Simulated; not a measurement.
# Cu4Zn2Si2S8, a composed functional: a self-consistent calculation at fixed positions

Program: an electronic-structure code (development build), plane waves with its own PAW datasets. The cell is strained, with displaced atoms. It was generated, and needn't be a real material.

## Input

Lengths are in Å, energies in eV and positions fractional. Keys for the starting density, mixing and convergence are left out.

```yaml
crystal:
  lattice:
    - [7.48843, 0.056079, -0.158371]
    - [0.048257, 6.413005, 7.5e-05]
    - [-0.130731, 7.2e-05, 6.163432]
  atoms:
    - { symbol: Cu, position: [0.256645, 0.164103, 0.345493] }
    - { symbol: Cu, position: [0.249727, 0.803376, 0.831491] }
    - { symbol: Cu, position: [0.750835, 0.170234, 0.348425] }
    - { symbol: Cu, position: [0.749374, 0.817362, 0.857197] }
    - { symbol: Zn, position: [0.003724, 0.368197, 0.842387] }
    - { symbol: Zn, position: [0.509802, 0.66207, 0.332918] }
    - { symbol: Si, position: [0.992879, 0.6523, 0.347161] }
    - { symbol: Si, position: [0.494235, 0.32553, 0.851882] }
    - { symbol: S, position: [0.009411, 0.367562, 0.4529] }
    - { symbol: S, position: [0.503144, 0.644649, 0.977195] }
    - { symbol: S, position: [0.008903, 0.68777, 0.0002] }
    - { symbol: S, position: [0.499102, 0.335521, 0.495947] }
    - { symbol: S, position: [0.260497, 0.172848, 0.959773] }
    - { symbol: S, position: [0.247019, 0.834848, 0.468216] }
    - { symbol: S, position: [0.743026, 0.182551, 0.948871] }
    - { symbol: S, position: [0.756688, 0.82954, 0.454088] }
kpoints:
  mp_grid: { grid: [3, 3, 3], shift: [0.0, 0.0, 0.5] }
magnetization:
  spin_polarized: false
scf:
  occupations: { method: fermi_dirac }
  lower_state_search: "off"
hamiltonian:
  pseudopotentials: { kind: paw }
  xc: { exchange: slater, correlation: lyp }
basis:
  ecutwfc: 420
```

## Result

- Free energy: -40553.1120 eV per cell, -2534.5695 eV per atom (its zero depends on the PAW datasets)
- Energy extrapolated to zero smearing: -40553.1116 eV per cell
- Valence electrons: 156
- k-points at the start of the run: 14
- Spin: not polarised

Electrons near each atom are the smooth valence density's integral over a sphere (radii in Å: Cu 1.40, Zn 1.40, Si 1.40, S 1.32). The spheres may overlap, only waves up to 11 Å⁻¹ are summed, and the values aren't ionic charges.

| Atom | Electrons |
|---|---|
| Cu 1 | 18.73 |
| Cu 2 | 18.76 |
| Cu 3 | 18.60 |
| Cu 4 | 18.64 |
| Zn 5 | 11.39 |
| Zn 6 | 11.65 |
| Si 7 | 4.07 |
| Si 8 | 3.94 |
| S 9 | 5.62 |
| S 10 | 5.53 |
| S 11 | 5.56 |
| S 12 | 5.46 |
| S 13 | 5.42 |
| S 14 | 5.40 |
| S 15 | 5.42 |
| S 16 | 5.45 |

Long-wave Fourier components of the smooth valence density, as its integral over the cell times exp(-iG·r), in electrons:

| h k l | d, Å | Re | Im |
|---|---|---|---|
| 1 0 0 | 7.483 | -0.99 | -0.06 |
| 0 1 0 | 6.412 | 13.2 | 3.51 |
| 0 0 1 | 6.159 | 0.10 | -0.62 |
| 1 1 0 | 4.906 | -1.88 | -9.40 |
| 1 0 -1 | 4.857 | 5.54 | -10.5 |
| 1 -1 0 | 4.833 | -1.95 | 10.4 |
| 1 0 1 | 4.660 | 10.0 | 13.7 |
| 0 1 1 | 4.443 | -33.8 | 19.1 |
| 0 1 -1 | 4.441 | 27.2 | 26.6 |
| 1 1 -1 | 3.889 | -2.88 | 6.38 |
| 1 -1 -1 | 3.855 | -1.91 | 11.2 |
| 1 1 1 | 3.787 | -7.85 | -2.63 |
| 1 -1 1 | 3.752 | -2.41 | -7.79 |
| 2 0 0 | 3.741 | -41.7 | -0.59 |

This state isn't known to be the ground state.
